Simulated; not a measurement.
# O2Sm2, r2SCAN: a self-consistent calculation at fixed positions

Program: an electronic-structure code (development build), plane waves with its own PAW datasets. The cell is strained, with displaced atoms. It was generated, and needn't be a real material.

## Input

Lengths are in Å, energies in eV and positions fractional. Keys for the starting density, mixing and convergence are left out.

```yaml
crystal:
  lattice:
    - [-2.367039, 5.114642, 2.555634]
    - [2.673282, 0.121492, 2.618892]
    - [2.678418, 2.654833, 0.116356]
  atoms:
    - { symbol: O, position: [0.275887, 0.698153, 0.539194] }
    - { symbol: O, position: [0.757396, 0.183342, 0.504288] }
    - { symbol: Sm, position: [0.981032, 0.00822, 0.986551] }
    - { symbol: Sm, position: [0.485354, 0.589986, 0.9162] }
kpoints:
  mp_grid: { grid: [3, 6, 6], shift: [0.5, 0.5, 0.0] }
magnetization:
  spin_polarized: false
scf:
  occupations: { method: fermi_dirac }
  lower_state_search: standard
hamiltonian:
  pseudopotentials: { kind: paw }
  xc: r2scan
basis:
  ecutwfc: 500
```

## Result

- Free energy: -17649.6990 eV per cell, -4412.4247 eV per atom (its zero depends on the PAW datasets)
- Energy extrapolated to zero smearing: -17649.6298 eV per cell
- Valence electrons: 44
- k-points at the start of the run: 54
- Spin: not polarised

Electrons near each atom are the smooth valence density's integral over a sphere (radii in Å: O 0.95, Sm 1.40). The spheres may overlap, only waves up to 11 Å⁻¹ are summed, and the values aren't ionic charges.

| Atom | Electrons |
|---|---|
| O 1 | 5.69 |
| O 2 | 5.68 |
| Sm 3 | 13.80 |
| Sm 4 | 13.98 |

Long-wave Fourier components of the smooth valence density, as its integral over the cell times exp(-iG·r), in electrons:

| h k l | d, Å | Re | Im |
|---|---|---|---|
| 1 0 0 | 5.770 | -0.70 | 0.43 |
| 0 1 1 | 3.233 | -1.46 | 0.32 |
| 1 1 1 | 3.121 | 8.99 | 0.68 |
| 1 0 1 | 3.108 | 2.99 | -3.79 |
| 0 1 0 | 3.078 | 1.76 | 4.53 |
| 0 0 1 | 2.938 | 7.14 | 6.23 |
| 1 -1 0 | 2.932 | 7.32 | 10.8 |
| 2 0 0 | 2.885 | 7.86 | 5.33 |
| 1 -1 -1 | 2.592 | 22.6 | -1.10 |
| 2 0 1 | 2.571 | 20.1 | 4.48 |
| 1 1 0 | 2.541 | 21.5 | -0.72 |
| 2 1 1 | 2.427 | 1.96 | 0.90 |
| 2 -1 0 | 2.312 | 1.89 | -2.85 |
| 1 0 -1 | 2.305 | 0.22 | 2.89 |

This state isn't known to be the ground state.
